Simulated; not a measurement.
# Au3Yb4Mg4, a composed functional: a self-consistent calculation at fixed positions

Program: an electronic-structure code (development build), plane waves with its own PAW datasets. The cell is a crystal's, with a point defect. It was generated, and needn't be a real material.

## Input

Lengths are in Å, energies in eV and positions fractional. Keys for the starting density, mixing and convergence are left out.

```yaml
crystal:
  lattice:
    - [7.356189, -0.020462, 0.020353]
    - [-0.012088, 4.352938, 0.047065]
    - [0.023832, 0.093288, 8.660848]
  atoms:
    - { symbol: Au, position: [0.2635, 0.238388, 0.326959] }
    - { symbol: Au, position: [0.247007, 0.807163, 0.878134] }
    - { symbol: Au, position: [0.774991, 0.227099, 0.124248] }
    - { symbol: Yb, position: [0.016322, 0.228697, 0.696187] }
    - { symbol: Yb, position: [0.439621, 0.693224, 0.179399] }
    - { symbol: Yb, position: [0.500677, 0.180425, 0.838332] }
    - { symbol: Yb, position: [0.963359, 0.719023, 0.34434] }
    - { symbol: Mg, position: [0.13204, 0.206578, 0.032316] }
    - { symbol: Mg, position: [0.333603, 0.790875, 0.521557] }
    - { symbol: Mg, position: [0.65573, 0.212564, 0.460937] }
    - { symbol: Mg, position: [0.865816, 0.771084, 0.945318] }
kpoints:
  mp_grid: { grid: [3, 4, 2], shift: [0.5, 0.5, 0.5] }
magnetization:
  spin_polarized: false
scf:
  occupations: { method: fermi_dirac, width: 0.0122 }
  lower_state_search: "off"
hamiltonian:
  pseudopotentials: { kind: paw }
  xc:
    exchange: { pbe: { weight: 1.0, kappa: 1.113, mu: 0.2212 } }
    correlation: lyp
basis:
  ecutwfc: 420
```

## Result

- Free energy: -102319.6725 eV per cell, -9301.7884 eV per atom (its zero depends on the PAW datasets)
- Energy extrapolated to zero smearing: -102319.6708 eV per cell
- Valence electrons: 193
- k-points at the start of the run: 12
- Spin: not polarised

Electrons near each atom are the smooth valence density's integral over a sphere (radii in Å: Au 1.40, Yb 1.40, Mg 1.40). The spheres may overlap, only waves up to 11 Å⁻¹ are summed, and the values aren't ionic charges.

| Atom | Electrons |
|---|---|
| Au 1 | 18.02 |
| Au 2 | 18.11 |
| Au 3 | 17.91 |
| Yb 4 | 22.05 |
| Yb 5 | 22.14 |
| Yb 6 | 22.18 |
| Yb 7 | 22.04 |
| Mg 8 | 9.31 |
| Mg 9 | 9.01 |
| Mg 10 | 8.89 |
| Mg 11 | 9.05 |

Long-wave Fourier components of the smooth valence density, as its integral over the cell times exp(-iG·r), in electrons:

| h k l | d, Å | Re | Im |
|---|---|---|---|
| 0 0 1 | 8.659 | 18.4 | -14.4 |
| 1 0 0 | 7.356 | 5.03 | -23.2 |
| 1 0 1 | 5.622 | -8.25 | 5.83 |
| 1 0 -1 | 5.591 | -21.1 | -1.24 |
| 0 1 0 | 4.352 | 16.2 | -15.2 |
| 0 0 2 | 4.330 | -22.3 | 24.2 |
| 0 1 1 | 3.923 | 30.8 | 19.4 |
| 0 1 -1 | 3.855 | -17.8 | -18.4 |
| 1 -1 0 | 3.755 | -17.1 | -3.39 |
| 1 0 2 | 3.740 | 17.6 | 9.33 |
| 1 1 0 | 3.736 | 12.3 | -3.80 |
| 1 0 -2 | 3.722 | -17.7 | 10.7 |
| 2 0 0 | 3.678 | 17.1 | 22.4 |
| 1 -1 -1 | 3.465 | -7.26 | 15.7 |

This state isn't known to be the ground state.
